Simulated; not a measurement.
# Y2V2O8, r2SCAN: a self-consistent calculation at fixed positions

Program: an electronic-structure code (development build), plane waves with its own PAW datasets. The cell is a slab in vacuum. It was generated, and needn't be a real material.

## Input

Lengths are in Å, energies in eV and positions fractional. Keys for the starting density, mixing and convergence are left out.

```yaml
crystal:
  lattice:
    - [5.95027, 0.0, 0.0]
    - [-2.7408, 5.360956, 0.0]
    - [0.0, 0.0, 18.089625]
  atoms:
    - { symbol: "Y", position: [0.312897, 0.5778, 0.245815] }
    - { symbol: "Y", position: [0.322986, 0.074135, 0.112999] }
    - { symbol: V, position: [0.814233, 0.571666, 0.113212], spin: 2.0 }
    - { symbol: V, position: [0.809587, 0.078584, 0.245903], spin: -2.0 }
    - { symbol: O, position: [0.743877, 0.316458, 0.059452] }
    - { symbol: O, position: [0.552247, 0.9857, 0.195244] }
    - { symbol: O, position: [0.549201, 0.491213, 0.159176] }
    - { symbol: O, position: [0.246264, 0.317415, 0.023027] }
    - { symbol: O, position: [0.40768, 0.842482, 0.027592] }
    - { symbol: O, position: [0.901202, 0.843299, 0.060557] }
    - { symbol: O, position: [0.075452, 0.149177, 0.194883] }
    - { symbol: O, position: [0.092088, 0.657644, 0.159579] }
kpoints:
  mp_grid: { grid: [4, 4, 1], shift: [0.5, 0.5, 0.0] }
magnetization:
  spin_polarized: true
scf:
  occupations: { method: gaussian, width: 0.0299 }
hamiltonian:
  pseudopotentials: { kind: paw }
  xc: r2scan
basis:
  ecutwfc: 500
```

## Result

- Free energy: -18102.1442 eV per cell, -1508.5120 eV per atom (its zero depends on the PAW datasets)
- Energy extrapolated to zero smearing: -18102.1422 eV per cell
- Valence electrons: 96
- k-points at the start of the run: 8
- Spin: collinear
- Total spin moment of the cell: about 0.4 μB

Electrons near each atom are the smooth valence density's integral over a sphere (radii in Å: Y 1.40, V 1.40, O 0.95). The spheres may overlap, only waves up to 11 Å⁻¹ are summed, and the values aren't ionic charges. The spin moments are the program's own, from other spheres that don't overlap.

| Atom | Electrons | Spin moment, μB |
|---|---|---|
| Y 1 | 8.75 | -0.06 |
| Y 2 | 8.94 | -0.02 |
| V 3 | 14.98 | 0.00 |
| V 4 | 13.51 | -1.12 |
| O 5 | 5.65 | 0.05 |
| O 6 | 5.83 | 0.07 |
| O 7 | 5.84 | -0.01 |
| O 8 | 5.17 | 1.50 |
| O 9 | 5.22 | 1.38 |
| O 10 | 5.61 | 0.07 |
| O 11 | 5.75 | 0.08 |
| O 12 | 5.80 | -0.01 |

Long-wave Fourier components of the smooth valence density, as its integral over the cell times exp(-iG·r), in electrons:

| h k l | d, Å | Re | Im |
|---|---|---|---|
| 0 0 1 | 18.090 | 52.0 | -66.0 |
| 0 0 2 | 9.045 | -12.7 | -52.7 |
| 0 0 3 | 6.030 | -18.6 | -8.06 |
| 0 1 0 | 5.361 | 1.92 | -0.82 |
| 1 0 0 | 5.298 | 0.57 | 3.82 |
| 0 1 1 | 5.140 | -2.91 | -1.53 |
| 0 1 -1 | 5.140 | -1.17 | 3.51 |
| 1 -1 0 | 5.105 | -1.38 | 0.66 |
| 1 0 1 | 5.084 | 4.38 | -0.51 |
| 1 0 -1 | 5.084 | -4.97 | 2.32 |
| 1 -1 1 | 4.913 | 6.79 | -11.9 |
| 1 -1 -1 | 4.913 | -5.79 | -15.3 |
| 0 1 2 | 4.612 | -2.51 | 5.67 |
| 0 1 -2 | 4.612 | -7.15 | -1.68 |

This state isn't known to be the ground state.
